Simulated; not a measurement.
# Na6Cl4Ge6, PBE: a self-consistent calculation at fixed positions

Program: an electronic-structure code (development build), plane waves with its own PAW datasets. The cell is a known structure type with other elements put in, then strained and with its atoms displaced. It was generated, and needn't be a real material.

## Input

Lengths are in Å, energies in eV and positions fractional. Keys for the starting density, mixing and convergence are left out.

```yaml
crystal:
  lattice:
    - [0.064022, 3.899403, 0.042568]
    - [8.011776, -1.815258, 0.270069]
    - [1.030507, -0.082324, -10.264113]
  atoms:
    - { symbol: Na, position: [0.358301, 0.749875, 0.500349] }
    - { symbol: Na, position: [0.606665, 0.237514, 0.519146] }
    - { symbol: Na, position: [0.689675, 0.365378, 0.853367] }
    - { symbol: Na, position: [0.324832, 0.61923, 0.15572] }
    - { symbol: Na, position: [0.508634, 0.958896, 0.83084] }
    - { symbol: Na, position: [0.578289, 0.068739, 0.178499] }
    - { symbol: Cl, position: [0.78665, 0.544874, 0.614191] }
    - { symbol: Cl, position: [0.227698, 0.452097, 0.402892] }
    - { symbol: Ge, position: [0.057498, 0.14879, 0.942408] }
    - { symbol: Ge, position: [0.954615, 0.856913, 0.050042] }
    - { symbol: Cl, position: [0.281104, 0.596046, 0.891623] }
    - { symbol: Cl, position: [0.734669, 0.419958, 0.143033] }
    - { symbol: Ge, position: [0.977952, 0.933104, 0.61568] }
    - { symbol: Ge, position: [0.007735, 0.054089, 0.388847] }
    - { symbol: Ge, position: [0.129629, 0.217238, 0.72091] }
    - { symbol: Ge, position: [0.9209, 0.810276, 0.296078] }
kpoints:
  mp_grid: { grid: [5, 3, 2], shift: [0.5, 0.0, 0.0] }
magnetization:
  spin_polarized: false
scf:
  occupations: { method: fermi_dirac }
  lower_state_search: "off"
hamiltonian:
  pseudopotentials: { kind: paw }
  xc: pbe
total_charge: -1
basis:
  ecutwfc: 420
```

## Result

- Free energy: -39004.3888 eV per cell, -2437.7743 eV per atom (its zero depends on the PAW datasets)
- Energy extrapolated to zero smearing: -39004.2952 eV per cell
- Valence electrons: 167
- k-points at the start of the run: 16
- Spin: not polarised

Electrons near each atom are the smooth valence density's integral over a sphere (radii in Å: Na 1.40, Cl 1.28, Ge 1.40). The spheres may overlap, only waves up to 11 Å⁻¹ are summed, and the values aren't ionic charges.

| Atom | Electrons |
|---|---|
| Na 1 | 8.48 |
| Na 2 | 8.42 |
| Na 3 | 8.54 |
| Na 4 | 8.48 |
| Na 5 | 8.47 |
| Na 6 | 8.42 |
| Cl 7 | 6.24 |
| Cl 8 | 6.24 |
| Ge 9 | 13.06 |
| Ge 10 | 12.85 |
| Cl 11 | 6.23 |
| Cl 12 | 6.27 |
| Ge 13 | 12.88 |
| Ge 14 | 13.09 |
| Ge 15 | 13.04 |
| Ge 16 | 13.06 |

Long-wave Fourier components of the smooth valence density, as its integral over the cell times exp(-iG·r), in electrons:

| h k l | d, Å | Re | Im |
|---|---|---|---|
| 0 0 1 | 10.293 | -1.64 | 1.31 |
| 0 1 0 | 8.029 | 29.2 | -1.49 |
| 0 1 1 | 6.538 | 19.7 | -2.18 |
| 0 1 -1 | 6.142 | -26.0 | -1.72 |
| 0 0 2 | 5.147 | 4.87 | 1.79 |
| 0 1 2 | 4.465 | 13.8 | 7.09 |
| 0 1 -2 | 4.212 | -9.81 | -0.28 |
| 0 2 0 | 4.014 | 1.00 | 1.21 |
| 0 2 1 | 3.824 | 0.99 | -6.88 |
| 1 0 0 | 3.818 | 29.9 | 0.39 |
| 1 -1 0 | 3.758 | 23.8 | 0.86 |
| 0 2 -1 | 3.661 | 4.79 | 2.23 |
| 1 0 -1 | 3.584 | -8.62 | 3.38 |
| 1 0 1 | 3.575 | 3.09 | -0.23 |

This state isn't known to be the ground state.
